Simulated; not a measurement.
# Ba2MnTeO6, PBE +U: a self-consistent calculation at fixed positions

Program: an electronic-structure code (development build), plane waves with its own PAW datasets. The cell is strained, with displaced atoms. It was generated, and needn't be a real material.

## Input

Lengths are in Å, energies in eV and positions fractional. Keys for the starting density, mixing and convergence are left out.

```yaml
crystal:
  lattice:
    - [-0.019082, 4.248281, 3.974219]
    - [4.192222, -0.028893, 3.98403]
    - [4.320653, 4.386523, -0.157324]
  atoms:
    - { symbol: Ba, position: [0.234279, 0.273769, 0.256849] }
    - { symbol: Ba, position: [0.744704, 0.760443, 0.734764] }
    - { symbol: Mn, position: [0.988594, 0.020412, 0.972486], spin: 4.5 }
    - { symbol: Te, position: [0.461583, 0.545085, 0.464392] }
    - { symbol: O, position: [0.74873, 0.298947, 0.244674] }
    - { symbol: O, position: [0.246205, 0.764251, 0.286112] }
    - { symbol: O, position: [0.216712, 0.743649, 0.776239] }
    - { symbol: O, position: [0.729943, 0.273144, 0.766088] }
    - { symbol: O, position: [0.254318, 0.243279, 0.743685] }
    - { symbol: O, position: [0.779406, 0.754211, 0.255617] }
kpoints:
  mp_grid: { grid: [4, 4, 4], shift: [0.5, 0.5, 0.5] }
magnetization:
  spin_polarized: true
scf:
  occupations: { method: fermi_dirac }
hamiltonian:
  pseudopotentials: { kind: paw }
  xc: pbe
  hubbard:
    sites: [{ species: Mn, l: d, u_eff: 3.39 }]
    projectors: all-electron-ortho-atomic
basis:
  ecutwfc: 420
```

## Result

- Free energy: -26184.1621 eV per cell, -2618.4162 eV per atom (its zero depends on the PAW datasets)
- Energy extrapolated to zero smearing: -26184.1199 eV per cell
- Valence electrons: 87
- k-points at the start of the run: 32
- Spin: collinear
- Total spin moment of the cell: about 4.3 μB

Electrons near each atom are the smooth valence density's integral over a sphere (radii in Å: Ba 1.40, Mn 1.40, Te 1.40, O 0.95). The spheres may overlap, only waves up to 11 Å⁻¹ are summed, and the values aren't ionic charges. The spin moments are the program's own, from other spheres that don't overlap.

| Atom | Electrons | Spin moment, μB |
|---|---|---|
| Ba 1 | 7.37 | 0.00 |
| Ba 2 | 7.37 | 0.00 |
| Mn 3 | 14.50 | 3.64 |
| Te 4 | 14.87 | 0.01 |
| O 5 | 5.64 | 0.02 |
| O 6 | 5.88 | 0.01 |
| O 7 | 5.61 | 0.01 |
| O 8 | 5.57 | -0.04 |
| O 9 | 5.65 | -0.01 |
| O 10 | 5.64 | -0.01 |

Eigenvalues of the Hubbard occupation matrices (spin up; spin down):

- Mn 3 3d: 0.76 0.93 0.99 0.99 1.00; 0.06 0.07 0.07 0.12 0.17

Long-wave Fourier components of the smooth valence density, as the integral over the cell of the density times exp(-iG·r), in electrons:

| h k l | d, Å | Re | Im |
|---|---|---|---|
| 0 0 1 | 5.029 | -0.62 | -0.40 |
| 0 1 0 | 4.830 | -1.74 | 2.07 |
| 1 0 0 | 4.817 | 2.36 | -1.87 |
| 1 1 1 | 4.779 | 0.17 | -0.39 |
| 1 0 1 | 4.328 | 21.5 | 7.40 |
| 0 1 1 | 4.263 | 22.9 | 0.01 |
| 1 1 0 | 4.054 | 22.6 | -0.35 |
| 1 1 2 | 3.075 | 17.1 | 10.6 |
| 0 1 -1 | 3.018 | 15.3 | -9.55 |
| 1 -1 0 | 3.001 | 16.0 | 2.86 |
| 1 0 -1 | 2.990 | 17.2 | 0.97 |
| 2 1 1 | 2.902 | 15.8 | 8.93 |
| 1 2 1 | 2.888 | 16.8 | -2.00 |
| 1 0 2 | 2.647 | 3.83 | -1.53 |

This state isn't known to be the ground state.
